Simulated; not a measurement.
# Li3LaBi2, PBE: a self-consistent calculation at fixed positions

Program: an electronic-structure code (development build), plane waves with its own PAW datasets. The cell is strained, with displaced atoms. It was generated, and needn't be a real material.

## Input

Lengths are in Å, energies in eV and positions fractional. Keys for the starting density, mixing and convergence are left out.

```yaml
crystal:
  lattice:
    - [4.625469, 0.028377, -0.019899]
    - [-2.288159, 4.022899, 0.023057]
    - [-0.031929, 0.024286, 7.748699]
  atoms:
    - { symbol: Li, position: [0.359402, 0.686537, 0.623386] }
    - { symbol: Li, position: [0.696768, 0.364229, 0.37113] }
    - { symbol: Li, position: [0.028137, 0.984704, 0.486528] }
    - { symbol: La, position: [0.952813, 0.965893, 0.035494] }
    - { symbol: Bi, position: [0.274372, 0.571344, 0.245723] }
    - { symbol: Bi, position: [0.672798, 0.316668, 0.731854] }
kpoints:
  mp_grid: { grid: [5, 5, 3], shift: [0.5, 0.5, 0.5] }
magnetization:
  spin_polarized: false
scf:
  occupations: { method: fermi_dirac, width: 0.0988 }
  lower_state_search: "off"
hamiltonian:
  pseudopotentials: { kind: paw }
  xc: pbe
basis:
  ecutwfc: 420
```

## Result

- Free energy: -31660.9337 eV per cell, -5276.8223 eV per atom (its zero depends on the PAW datasets)
- Energy extrapolated to zero smearing: -31660.9265 eV per cell
- Valence electrons: 50
- k-points at the start of the run: 38
- Spin: not polarised

Electrons near each atom are the smooth valence density's integral over a sphere (radii in Å: Li 1.40, La 1.40, Bi 1.40). The spheres may overlap, only waves up to 11 Å⁻¹ are summed, and the values aren't ionic charges.

| Atom | Electrons |
|---|---|
| Li 1 | 2.74 |
| Li 2 | 2.87 |
| Li 3 | 2.55 |
| La 4 | 8.20 |
| Bi 5 | 13.13 |
| Bi 6 | 12.98 |

Long-wave Fourier components of the smooth valence density, as its integral over the cell times exp(-iG·r), in electrons:

| h k l | d, Å | Re | Im |
|---|---|---|---|
| 0 0 1 | 7.748 | 1.29 | -2.33 |
| 0 1 0 | 4.037 | -7.88 | -3.17 |
| 1 0 0 | 4.035 | -0.69 | 0.67 |
| 1 -1 0 | 3.992 | -3.51 | 1.72 |
| 0 0 2 | 3.874 | -12.8 | -4.94 |
| 0 1 1 | 3.590 | 15.1 | 5.54 |
| 1 0 -1 | 3.585 | 19.5 | 5.05 |
| 1 0 1 | 3.572 | -10.1 | -4.20 |
| 0 1 -1 | 3.571 | -5.86 | -2.12 |
| 1 -1 -1 | 3.564 | -8.78 | 6.27 |
| 1 -1 1 | 3.534 | 18.7 | -2.25 |
| 0 1 2 | 2.804 | 16.3 | 3.57 |
| 1 0 -2 | 2.800 | 10.7 | 1.26 |
| 1 -1 -2 | 2.795 | 8.87 | -1.32 |

This state isn't known to be the ground state.
